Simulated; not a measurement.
# Fe2O2, r2SCAN +U: a self-consistent calculation at fixed positions

Program: an electronic-structure code (development build), plane waves with its own PAW datasets. The cell is a known structure type with other elements put in, at an estimated volume. It was generated, and needn't be a real material.

## Input

Lengths are in Å, energies in eV and positions fractional. Keys for the starting density, mixing and convergence are left out.

```yaml
crystal:
  lattice:
    - [4.32031134, 2.16015567, 2.16015567]
    - [2.16015567, 4.32031134, 2.16015567]
    - [2.16015567, 2.16015567, 4.32031134]
  atoms:
    - { symbol: Fe, position: [0.0, 0.0, 0.0], spin: 4.0 }
    - { symbol: Fe, position: [0.5, 0.5, 0.5], spin: -4.0 }
    - { symbol: O, position: [0.25, 0.25, 0.25] }
    - { symbol: O, position: [0.75, 0.75, 0.75] }
kpoints:
  mp_grid: { grid: [7, 7, 7], shift: [0.0, 0.0, 0.0] }
magnetization:
  spin_polarized: true
scf:
  occupations: { method: fermi_dirac, width: 0.0119 }
hamiltonian:
  pseudopotentials: { kind: paw }
  xc: r2scan
  hubbard:
    projectors: all-electron-ortho-atomic
    sites: [{ species: Fe, l: d, u_eff: 5.09 }]
basis:
  ecutwfc: 500
```

## Result

- Free energy: -10106.7651 eV per cell, -2526.6913 eV per atom (its zero depends on the PAW datasets)
- Energy extrapolated to zero smearing: -10106.7651 eV per cell
- Valence electrons: 44
- k-points at the start of the run: 172 (the crystal's symmetry wasn't imposed)
- Spin: collinear
- Total spin moment of the cell: about 0.0 μB

Electrons near each atom are the smooth valence density's integral over a sphere (radii in Å: Fe 1.40, O 0.95). The spheres may overlap, only waves up to 11 Å⁻¹ are summed, and the values aren't ionic charges. The spin moments are the program's own, from other spheres that don't overlap.

| Atom | Electrons | Spin moment, μB |
|---|---|---|
| Fe 1 | 15.39 | 3.51 |
| Fe 2 | 15.39 | -3.51 |
| O 3 | 5.79 | 0.00 |
| O 4 | 5.79 | 0.00 |

Long-wave Fourier components of the smooth valence density, as its integral over the cell times exp(-iG·r), in electrons:

| h k l | d, Å | Re | Im |
|---|---|---|---|
| 0 0 1 | 2.605 | 0.13 | 0.00 |
| 0 1 0 | 2.605 | -0.13 | 0.00 |
| 2 2 2 | 2.494 | 12.3 | 0.00 |
| 0 1 1 | 2.494 | 12.5 | 0.00 |
| 1 0 1 | 2.494 | 12.4 | 0.00 |
| 1 1 0 | 2.494 | 12.4 | 0.00 |
| 1 1 2 | 2.160 | 24.9 | 0.00 |
| 1 2 1 | 2.160 | 24.9 | 0.00 |
| 2 1 1 | 2.160 | 25.0 | 0.00 |
| 2 2 1 | 1.982 | 0.13 | 0.00 |
| 2 1 2 | 1.982 | -0.13 | 0.00 |
| 2 2 3 | 1.663 | 0.11 | 0.00 |
| 2 3 2 | 1.663 | -0.12 | 0.00 |
| 2 3 3 | 1.528 | 16.1 | 0.00 |

This state isn't known to be the ground state.
